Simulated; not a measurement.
# Sb2Cd2Br2S4, r2SCAN: a self-consistent calculation at fixed positions

Program: an electronic-structure code (development build), plane waves with its own PAW datasets. The cell is disordered. It was generated, and needn't be a real material.

## Input

Lengths are in Å, energies in eV and positions fractional. Keys for the starting density, mixing and convergence are left out.

```yaml
crystal:
  lattice:
    - [6.566546, 0.021984, 0.868602]
    - [0.404049, 6.530113, 0.024417]
    - [0.503225, -0.125812, 6.144018]
  atoms:
    - { symbol: Sb, position: [0.852434, 0.04508, 0.178857] }
    - { symbol: Sb, position: [0.055229, 0.500835, 0.773105] }
    - { symbol: Cd, position: [0.602885, 0.652369, 0.066778] }
    - { symbol: Cd, position: [0.664903, 0.395454, 0.557174] }
    - { symbol: Br, position: [0.396492, 0.802099, 0.678824] }
    - { symbol: Br, position: [0.975189, 0.055761, 0.670801] }
    - { symbol: S, position: [0.399754, 0.114682, 0.366319] }
    - { symbol: S, position: [0.118657, 0.383882, 0.234692] }
    - { symbol: S, position: [0.411744, 0.164612, 0.925639] }
    - { symbol: S, position: [0.177543, 0.781208, 0.326246] }
kpoints:
  mp_grid: { grid: [3, 3, 3], shift: [0.5, 0.5, 0.5] }
magnetization:
  spin_polarized: false
scf:
  occupations: { method: gaussian, width: 0.0403 }
  lower_state_search: "off"
hamiltonian:
  pseudopotentials: { kind: paw }
  xc: r2scan
basis:
  ecutwfc: 500
```

## Result

- Free energy: -38738.8775 eV per cell, -3873.8877 eV per atom (its zero depends on the PAW datasets)
- Energy extrapolated to zero smearing: -38738.8739 eV per cell
- Valence electrons: 108
- k-points at the start of the run: 14
- Spin: not polarised

Electrons near each atom are the smooth valence density's integral over a sphere (radii in Å: Sb 1.40, Cd 1.40, Br 1.40, S 1.32). The spheres may overlap, only waves up to 11 Å⁻¹ are summed, and the values aren't ionic charges.

| Atom | Electrons |
|---|---|
| Sb 1 | 12.75 |
| Sb 2 | 12.73 |
| Cd 3 | 18.49 |
| Cd 4 | 18.51 |
| Br 5 | 6.02 |
| Br 6 | 6.04 |
| S 7 | 4.99 |
| S 8 | 4.98 |
| S 9 | 4.98 |
| S 10 | 5.04 |

Long-wave Fourier components of the smooth valence density, as the integral over the cell of the density times exp(-iG·r), in electrons:

| h k l | d, Å | Re | Im |
|---|---|---|---|
| 0 1 0 | 6.527 | -14.3 | -2.35 |
| 1 0 0 | 6.458 | -4.96 | 16.3 |
| 0 0 1 | 6.024 | 1.19 | -0.46 |
| 1 0 1 | 4.963 | 4.46 | 5.14 |
| 1 1 0 | 4.758 | 11.4 | -13.9 |
| 0 1 -1 | 4.485 | -0.93 | 31.1 |
| 1 -1 0 | 4.440 | 2.59 | 1.45 |
| 0 1 1 | 4.370 | 7.02 | 0.14 |
| 1 1 1 | 4.012 | -14.4 | -8.23 |
| 1 0 -1 | 4.001 | -7.49 | -2.71 |
| 1 -1 1 | 3.892 | 26.5 | 5.85 |
| 1 1 -1 | 3.506 | -17.5 | 2.82 |
| 1 -1 -1 | 3.323 | 6.59 | 35.1 |
| 0 2 0 | 3.263 | 12.5 | -6.29 |

This state isn't known to be the ground state.
